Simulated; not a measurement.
# HgO2Rb2, PBE: a self-consistent calculation at fixed positions

Program: an electronic-structure code (development build), plane waves with its own PAW datasets. The cell is strained, with displaced atoms. It was generated, and needn't be a real material.

## Input

Lengths are in Å, energies in eV and positions fractional. Keys for the starting density, mixing and convergence are left out.

```yaml
crystal:
  lattice:
    - [-0.009748, 4.288678, -0.002971]
    - [4.298091, -0.009748, -0.005043]
    - [2.152846, 2.144576, -7.35735]
  atoms:
    - { symbol: Hg, position: [0.993946, 0.986681, 0.999346] }
    - { symbol: O, position: [0.059993, 0.163576, 0.725761] }
    - { symbol: O, position: [0.88023, 0.812298, 0.274942] }
    - { symbol: Rb, position: [0.330573, 0.371065, 0.328806] }
    - { symbol: Rb, position: [0.734327, 0.67735, 0.646277] }
kpoints:
  mp_grid: { grid: [5, 5, 3], shift: [0.0, 0.5, 0.5] }
magnetization:
  spin_polarized: false
scf:
  occupations: { method: fermi_dirac }
  lower_state_search: "off"
hamiltonian:
  pseudopotentials: { kind: paw }
  xc: pbe
basis:
  ecutwfc: 420
```

## Result

- Free energy: -21483.0480 eV per cell, -4296.6096 eV per atom (its zero depends on the PAW datasets)
- Energy extrapolated to zero smearing: -21483.0480 eV per cell
- Valence electrons: 50
- k-points at the start of the run: 38
- Spin: not polarised

Electrons near each atom are the smooth valence density's integral over a sphere (radii in Å: Hg 1.40, O 0.95, Rb 1.40). The spheres may overlap, only waves up to 11 Å⁻¹ are summed, and the values aren't ionic charges.

| Atom | Electrons |
|---|---|
| Hg 1 | 18.71 |
| O 2 | 5.53 |
| O 3 | 5.54 |
| Rb 4 | 7.47 |
| Rb 5 | 7.49 |

Long-wave Fourier components of the smooth valence density, as the integral over the cell of the density times exp(-iG·r), in electrons:

| h k l | d, Å | Re | Im |
|---|---|---|---|
| 0 0 1 | 7.353 | 8.12 | -0.55 |
| 0 1 1 | 4.128 | 19.6 | 2.30 |
| 0 1 0 | 4.123 | 13.6 | 2.63 |
| 1 0 1 | 4.119 | 12.2 | 2.32 |
| 1 0 0 | 4.116 | 20.8 | 2.97 |
| 0 0 2 | 3.677 | 0.16 | -0.52 |
| 0 1 2 | 3.236 | 15.5 | 0.79 |
| 1 0 2 | 3.230 | 13.2 | -1.50 |
| 0 1 -1 | 3.228 | 13.0 | -1.74 |
| 1 0 -1 | 3.226 | 15.5 | -3.18 |
| 1 -1 0 | 3.043 | 28.4 | -0.13 |
| 1 1 1 | 3.029 | 29.3 | 1.60 |
| 1 -1 -1 | 2.812 | 9.02 | 0.54 |
| 1 -1 1 | 2.811 | 4.17 | -1.15 |

This state isn't known to be the ground state.
